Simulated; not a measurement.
# NLa, PBE: a self-consistent calculation at fixed positions

Program: an electronic-structure code (development build), plane waves with its own PAW datasets. The cell is a known structure type with other elements put in, at an estimated volume. It was generated, and needn't be a real material.

## Input

Lengths are in Å, energies in eV and positions fractional. Keys for the starting density, mixing and convergence are left out.

```yaml
crystal:
  lattice:
    - [0.0, 2.648374, 2.648374]
    - [2.648374, 0.0, 2.648374]
    - [2.648374, 2.648374, 0.0]
  atoms:
    - { symbol: "N", position: [0.5, 0.5, 0.5] }
    - { symbol: La, position: [0.0, 0.0, 0.0] }
kpoints:
  mp_grid: { grid: [6, 6, 6], shift: [0.0, 0.0, 0.0] }
magnetization:
  spin_polarized: false
scf:
  occupations: { method: methfessel_paxton, width: 0.2203 }
  lower_state_search: "off"
hamiltonian:
  pseudopotentials: { kind: paw }
  xc: pbe
basis:
  ecutwfc: 420
```

## Result

- Free energy: -6636.6444 eV per cell, -3318.3222 eV per atom (its zero depends on the PAW datasets)
- Energy extrapolated to zero smearing: -6636.6449 eV per cell
- Valence electrons: 16
- k-points at the start of the run: 16
- Spin: not polarised

Electrons near each atom are the smooth valence density's integral over a sphere (radii in Å: N 1.02, La 1.40). The spheres may overlap, only waves up to 11 Å⁻¹ are summed, and the values aren't ionic charges.

| Atom | Electrons |
|---|---|
| N 1 | 4.72 |
| La 2 | 8.27 |

Long-wave Fourier components of the smooth valence density, as its integral over the cell times exp(-iG·r), in electrons:

| h k l | d, Å | Re | Im |
|---|---|---|---|
| 0 0 1 | 3.058 | 0.60 | 0.00 |
| 0 1 0 | 3.058 | 0.60 | 0.00 |
| 1 0 0 | 3.058 | 0.60 | 0.00 |
| 1 1 1 | 3.058 | 0.60 | 0.00 |
| 0 1 1 | 2.648 | 6.36 | 0.00 |
| 1 0 1 | 2.648 | 6.36 | 0.00 |
| 1 1 0 | 2.648 | 6.36 | 0.00 |
| 0 1 -1 | 1.873 | 2.78 | 0.00 |
| 1 0 -1 | 1.873 | 2.78 | 0.00 |
| 1 1 2 | 1.873 | 2.78 | 0.00 |
| 1 -1 0 | 1.873 | 2.78 | 0.00 |
| 1 2 1 | 1.873 | 2.78 | 0.00 |
| 2 1 1 | 1.873 | 2.78 | 0.00 |
| 0 1 2 | 1.597 | -0.79 | 0.00 |

This state isn't known to be the ground state.
